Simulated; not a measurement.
# Gd2Se2, LDA with spin-orbit coupling: a self-consistent calculation at fixed positions

Program: an electronic-structure code (development build), plane waves with its own PAW datasets. The cell is a known structure type with other elements put in, at an estimated volume. It was generated, and needn't be a real material.

## Input

Lengths are in Å, energies in eV and positions fractional. Keys for the starting density, mixing and convergence are left out.

```yaml
crystal:
  lattice:
    - [0.0, 3.155112, 3.155112]
    - [3.155112, 0.0, 3.155112]
    - [6.310224, 6.310224, 0.0]
  atoms:
    - { symbol: Gd, position: [0.0, 0.0, 0.0], spin: 6.78, spin_axis: [0.0, 0.0, 1.0] }
    - { symbol: Se, position: [0.5, 0.5, 0.25] }
    - { symbol: Gd, position: [0.0, 0.0, 0.5], spin: 6.78, spin_axis: [0.7392, 0.0, -0.67349] }
    - { symbol: Se, position: [0.5, 0.5, 0.75] }
kpoints:
  mp_grid: { grid: [5, 5, 3], shift: [0.5, 0.5, 0.5] }
magnetization:
  noncollinear: true
  spin_orbit: true
scf:
  occupations: { method: fermi_dirac }
hamiltonian:
  pseudopotentials: { kind: paw_fr }
  xc: lda
basis:
  ecutwfc: 420
```

## Result

The moments were held by a constraint that the input above leaves out: spin_locking {"lock_directions": true}.

- Free energy: -29046.4164 eV per cell, -7261.6041 eV per atom (its zero depends on the PAW datasets)
- Energy extrapolated to zero smearing: -29046.2835 eV per cell
- Valence electrons: 68
- k-points at the start of the run: 38
- Spin: spinor wavefunctions
- Total spin moment of the cell: about (5.0, 0.0, 2.2) μB

Electrons near each atom are the smooth valence density's integral over a sphere (radii in Å: Gd 1.40, Se 1.40). The spheres may overlap, only waves up to 11 Å⁻¹ are summed, and the values aren't ionic charges. The spin moments are the program's own, under a smooth weight round each atom that overlaps its neighbours', so an atom can show some of a neighbour's spin and they needn't add up to the total.

| Atom | Electrons | Spin moment (x, y, z), μB |
|---|---|---|
| Gd 1 | 15.69 | 0.00, 0.00, 6.34 |
| Se 2 | 14.99 | -0.01, 0.00, 0.00 |
| Gd 3 | 15.69 | 4.68, 0.00, -4.26 |
| Se 4 | 14.99 | -0.01, 0.00, 0.00 |

Long-wave Fourier components of the smooth valence density, as its integral over the cell times exp(-iG·r), in electrons:

| h k l | d, Å | Re | Im |
|---|---|---|---|
| 0 0 2 | 3.643 | -0.31 | 0.00 |
| 0 1 0 | 3.643 | -0.31 | 0.00 |
| 1 1 2 | 3.643 | -0.32 | 0.00 |
| 1 0 0 | 3.643 | -0.31 | 0.00 |
| 0 1 2 | 3.155 | 44.2 | 0.00 |
| 1 0 2 | 3.155 | 44.2 | 0.00 |
| 1 1 0 | 3.155 | 44.3 | 0.00 |
| 1 1 4 | 2.231 | 32.7 | 0.00 |
| 1 -1 0 | 2.231 | 32.7 | 0.00 |
| 0 1 -2 | 2.231 | 32.7 | 0.00 |
| 1 0 -2 | 2.231 | 32.7 | 0.00 |
| 1 2 2 | 2.231 | 32.7 | 0.00 |
| 2 1 2 | 2.231 | 32.7 | 0.00 |
| 1 -1 2 | 1.903 | -2.44 | 0.00 |
